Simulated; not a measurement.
# ErGe, r2SCAN: a self-consistent calculation at fixed positions

Program: an electronic-structure code (development build), plane waves with its own PAW datasets. The cell is a known structure type with other elements put in, at an estimated volume. It was generated, and needn't be a real material.

## Input

Lengths are in Å, energies in eV and positions fractional. Keys for the starting density, mixing and convergence are left out.

```yaml
crystal:
  lattice:
    - [0.0, 2.94350313, 2.94350313]
    - [2.94350313, 0.0, 2.94350313]
    - [2.94350313, 2.94350313, 0.0]
  atoms:
    - { symbol: Er, position: [0.5, 0.5, 0.5] }
    - { symbol: Ge, position: [0.0, 0.0, 0.0] }
kpoints:
  mp_grid: { grid: [5, 5, 5], shift: [0.0, 0.0, 0.0] }
magnetization:
  spin_polarized: false
scf:
  occupations: { method: fermi_dirac }
  lower_state_search: standard
hamiltonian:
  pseudopotentials: { kind: paw }
  xc: r2scan
basis:
  ecutwfc: 500
```

## Result

- Free energy: -16400.6412 eV per cell, -8200.3206 eV per atom (its zero depends on the PAW datasets)
- Energy extrapolated to zero smearing: -16400.4430 eV per cell
- Valence electrons: 36
- k-points at the start of the run: 63 (the crystal's symmetry wasn't imposed)
- Spin: not polarised

Electrons near each atom are the smooth valence density's integral over a sphere (radii in Å: Er 1.40, Ge 1.40). The spheres may overlap, only waves up to 11 Å⁻¹ are summed, and the values aren't ionic charges.

| Atom | Electrons |
|---|---|
| Er 1 | 19.97 |
| Ge 2 | 12.96 |

Long-wave Fourier components of the smooth valence density, as the integral over the cell of the density times exp(-iG·r), in electrons:

| h k l | d, Å | Re | Im |
|---|---|---|---|
| 0 0 1 | 3.399 | -5.21 | 0.00 |
| 0 1 0 | 3.399 | -5.20 | 0.00 |
| 1 0 0 | 3.399 | -5.21 | 0.00 |
| 1 1 1 | 3.399 | -5.21 | 0.00 |
| 0 1 1 | 2.943 | 23.9 | 0.00 |
| 1 0 1 | 2.943 | 23.9 | 0.00 |
| 1 1 0 | 2.943 | 23.9 | 0.00 |
| 0 1 -1 | 2.081 | 18.2 | 0.00 |
| 1 0 -1 | 2.081 | 18.2 | 0.00 |
| 1 1 2 | 2.081 | 18.2 | 0.00 |
| 1 2 1 | 2.081 | 18.2 | 0.00 |
| 1 -1 0 | 2.081 | 18.2 | 0.00 |
| 2 1 1 | 2.081 | 18.2 | 0.00 |
| 0 1 2 | 1.775 | -2.28 | 0.00 |

This state isn't known to be the ground state. Spin polarisation was switched off, and a magnetic state may lie much lower.
